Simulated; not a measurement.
# C2H, PBE: a self-consistent calculation at fixed positions

Program: an electronic-structure code (development build), plane waves with its own PAW datasets. The system is an isolated atom, molecule or cluster in a periodic box.

## Input

Lengths are in Å, energies in eV and positions fractional. Keys for the starting density, mixing and convergence are left out.

```yaml
crystal:
  lattice:
    - [10.737959, 0.0, 0.0]
    - [0.0, 11.216864, 0.0]
    - [0.0, 0.0, 9.136063]
  atoms:
    - { symbol: C, position: [0.561116871, 0.582746432, 0.502413471], spin: 1.0 }
    - { symbol: C, position: [0.498621432, 0.496187589, 0.497586529] }
    - { symbol: H, position: [0.438883129, 0.417253568, 0.502404536] }
kpoints:
  mp_grid: { grid: [1, 1, 1], shift: [0.0, 0.0, 0.0] }
magnetization:
  spin_polarized: true
scf:
  occupations: { method: fermi_dirac, width: 0.0331 }
hamiltonian:
  pseudopotentials: { kind: paw }
  xc: pbe
basis:
  ecutwfc: 420
```

## Result

- Free energy: -511.7211 eV per cell, -170.5737 eV per atom (its zero depends on the PAW datasets)
- Energy extrapolated to zero smearing: -511.7211 eV per cell
- Valence electrons: 9
- k-points at the start of the run: 1
- Spin: collinear
- Total spin moment of the cell: about 1.0 μB

Electrons near each atom are the smooth valence density's integral over a sphere (radii in Å: C 1.06, H 0.66). The spheres may overlap, only waves up to 11 Å⁻¹ are summed, and the values aren't ionic charges. The spin moments are the program's own, from other spheres that don't overlap.

| Atom | Electrons | Spin moment, μB |
|---|---|---|
| C 1 | 4.09 | 0.27 |
| C 2 | 4.53 | 0.00 |
| H 3 | 0.81 | 0.01 |

Long-wave Fourier components of the smooth valence density, as its integral over the cell times exp(-iG·r), in electrons:

| h k l | d, Å | Re | Im |
|---|---|---|---|
| 0 1 0 | 11.217 | -8.04 | 1.40 |
| 1 0 0 | 10.738 | -8.26 | 1.08 |
| 0 0 1 | 9.136 | -8.41 | 0.02 |
| 1 1 0 | 7.757 | 6.65 | -2.13 |
| 1 -1 0 | 7.757 | 8.16 | 0.33 |
| 0 1 1 | 7.084 | 7.50 | -1.30 |
| 0 1 -1 | 7.084 | 7.55 | -1.29 |
| 1 0 1 | 6.958 | 7.71 | -1.01 |
| 1 0 -1 | 6.958 | 7.75 | -0.99 |
| 1 1 1 | 5.913 | -6.19 | 1.96 |
| 1 1 -1 | 5.913 | -6.27 | 1.98 |
| 1 -1 1 | 5.913 | -7.65 | -0.29 |
| 1 -1 -1 | 5.913 | -7.63 | -0.32 |
| 0 2 0 | 5.608 | 5.69 | -2.09 |

This state isn't known to be the ground state.
